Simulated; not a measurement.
# Tl4Ti2I8, PBE: a self-consistent calculation at fixed positions

Program: an electronic-structure code (development build), plane waves with its own PAW datasets. The cell is a known structure type with other elements put in, at an estimated volume. It was generated, and needn't be a real material.

## Input

Lengths are in Å, energies in eV and positions fractional. Keys for the starting density, mixing and convergence are left out.

```yaml
crystal:
  lattice:
    - [7.605145, 0.0, 0.0]
    - [0.0, 7.912885, 0.0]
    - [2.850177, 0.0, 8.797806]
  atoms:
    - { symbol: Tl, position: [0.25638, 0.52333, 0.43317] }
    - { symbol: Tl, position: [0.74362, 0.02333, 0.56683] }
    - { symbol: Ti, position: [0.7813, 0.4725, 0.7976], spin: 1.0 }
    - { symbol: Ti, position: [0.2187, 0.9725, 0.2024], spin: 1.0 }
    - { symbol: I, position: [0.0182, 0.2464, 0.2562] }
    - { symbol: I, position: [0.9818, 0.7464, 0.7438] }
    - { symbol: I, position: [0.035, 0.2356, 0.7275] }
    - { symbol: I, position: [0.965, 0.7356, 0.2725] }
    - { symbol: Tl, position: [0.2269, 0.5125, 0.94563] }
    - { symbol: Tl, position: [0.7731, 0.0125, 0.05437] }
    - { symbol: I, position: [0.5837, 0.4523, 0.6199] }
    - { symbol: I, position: [0.4163, 0.9523, 0.3801] }
    - { symbol: I, position: [0.5953, 0.4447, 0.0832] }
    - { symbol: I, position: [0.4047, 0.9447, 0.9168] }
kpoints:
  mp_grid: { grid: [3, 3, 2], shift: [0.5, 0.5, 0.0] }
magnetization:
  spin_polarized: true
scf:
  occupations: { method: fermi_dirac }
hamiltonian:
  pseudopotentials: { kind: paw }
  xc: pbe
basis:
  ecutwfc: 420
```

## Result

- Free energy: -110886.3193 eV per cell, -7920.4514 eV per atom (its zero depends on the PAW datasets)
- Energy extrapolated to zero smearing: -110886.2255 eV per cell
- Valence electrons: 212
- k-points at the start of the run: 8
- Spin: collinear

Electrons near each atom are the smooth valence density's integral over a sphere (radii in Å: Tl 1.40, Ti 1.40, I 1.40). The spheres may overlap, only waves up to 11 Å⁻¹ are summed, and the values aren't ionic charges. The spin moments are the program's own, from other spheres that don't overlap.

| Atom | Electrons | Spin moment, μB |
|---|---|---|
| Tl 1 | 11.15 | 0.03 |
| Tl 2 | 11.15 | 0.03 |
| Ti 3 | 11.05 | 1.35 |
| Ti 4 | 11.05 | 1.35 |
| I 5 | 15.15 | 0.00 |
| I 6 | 15.15 | 0.00 |
| I 7 | 15.14 | 0.00 |
| I 8 | 15.14 | 0.00 |
| Tl 9 | 11.15 | 0.02 |
| Tl 10 | 11.15 | 0.02 |
| I 11 | 15.16 | 0.00 |
| I 12 | 15.16 | 0.00 |
| I 13 | 15.15 | 0.00 |
| I 14 | 15.15 | 0.00 |

Long-wave Fourier components of the smooth valence density, as its integral over the cell times exp(-iG·r), in electrons:

| h k l | d, Å | Re | Im |
|---|---|---|---|
| 0 0 1 | 8.798 | 5.91 | 0.00 |
| 1 0 0 | 7.235 | 15.1 | 0.00 |
| 1 0 1 | 6.691 | -23.1 | 0.00 |
| 0 1 1 | 5.883 | 4.64 | -21.3 |
| 0 1 -1 | 5.883 | -4.64 | 21.3 |
| 1 1 0 | 5.340 | 8.19 | -7.83 |
| 1 -1 0 | 5.340 | -8.19 | -7.83 |
| 1 1 1 | 5.109 | 1.06 | -6.14 |
| 1 -1 1 | 5.109 | -1.06 | -6.14 |
| 1 0 -1 | 4.897 | 15.8 | 0.00 |
| 1 0 2 | 4.410 | -24.2 | 0.00 |
| 0 0 2 | 4.399 | -24.7 | 0.00 |
| 1 1 -1 | 4.164 | 3.36 | -8.99 |
| 1 -1 -1 | 4.164 | -3.36 | -8.99 |

This state isn't known to be the ground state.
